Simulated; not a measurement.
# LiOs7, PBE: a self-consistent calculation at fixed positions

Program: an electronic-structure code (development build), plane waves with its own PAW datasets. The cell is a known structure type with other elements put in, then strained and with its atoms displaced. It was generated, and needn't be a real material.

## Input

Lengths are in Å, energies in eV and positions fractional. Keys for the starting density, mixing and convergence are left out.

```yaml
crystal:
  lattice:
    - [-0.001161, 3.72742, 3.743202]
    - [3.755386, -0.023868, 3.765909]
    - [3.747964, 3.742705, -0.016446]
  atoms:
    - { symbol: Li, position: [0.465407, 0.498062, 0.555987] }
    - { symbol: Os, position: [0.983756, 0.930057, 0.021525] }
    - { symbol: Os, position: [0.475709, 0.053694, 0.009667] }
    - { symbol: Os, position: [0.492461, 0.004034, 0.533761] }
    - { symbol: Os, position: [0.983448, 0.487671, 0.512086] }
    - { symbol: Os, position: [0.977503, 0.517667, 0.99099] }
    - { symbol: Os, position: [0.472748, 0.502588, 0.995765] }
    - { symbol: Os, position: [0.97372, 0.967997, 0.523949] }
kpoints:
  mp_grid: { grid: [4, 4, 4], shift: [0.0, 0.0, 0.5] }
magnetization:
  spin_polarized: false
scf:
  occupations: { method: gaussian, width: 0.2641 }
hamiltonian:
  pseudopotentials: { kind: paw }
  xc: pbe
basis:
  ecutwfc: 420
```

## Result

- Free energy: -79891.5409 eV per cell, -9986.4426 eV per atom (its zero depends on the PAW datasets)
- Energy extrapolated to zero smearing: -79891.4364 eV per cell
- Valence electrons: 115
- k-points at the start of the run: 32
- Spin: not polarised

Electrons near each atom are the smooth valence density's integral over a sphere (radii in Å: Li 1.40, Os 1.40). The spheres may overlap, only waves up to 11 Å⁻¹ are summed, and the values aren't ionic charges.

| Atom | Electrons |
|---|---|
| Li 1 | 4.02 |
| Os 2 | 15.70 |
| Os 3 | 15.44 |
| Os 4 | 15.31 |
| Os 5 | 15.32 |
| Os 6 | 15.54 |
| Os 7 | 15.48 |
| Os 8 | 15.39 |

Long-wave Fourier components of the smooth valence density, as its integral over the cell times exp(-iG·r), in electrons:

| h k l | d, Å | Re | Im |
|---|---|---|---|
| 0 1 0 | 4.356 | 7.65 | 3.84 |
| 0 0 1 | 4.344 | 10.0 | 4.75 |
| 1 0 0 | 4.321 | 9.58 | 1.19 |
| 1 1 1 | 4.319 | 8.84 | 5.52 |
| 1 1 0 | 3.763 | -10.9 | 11.4 |
| 0 1 1 | 3.752 | -9.89 | 0.82 |
| 1 0 1 | 3.747 | -8.86 | -3.97 |
| 0 1 -1 | 2.669 | -7.20 | 1.46 |
| 1 2 1 | 2.659 | -6.75 | 2.29 |
| 1 0 -1 | 2.655 | -6.13 | -1.21 |
| 1 -1 0 | 2.654 | -5.51 | -7.59 |
| 1 1 2 | 2.648 | -5.65 | 7.63 |
| 2 1 1 | 2.641 | -5.98 | -1.44 |
| 1 2 0 | 2.276 | 1.58 | 11.8 |

This state isn't known to be the ground state.
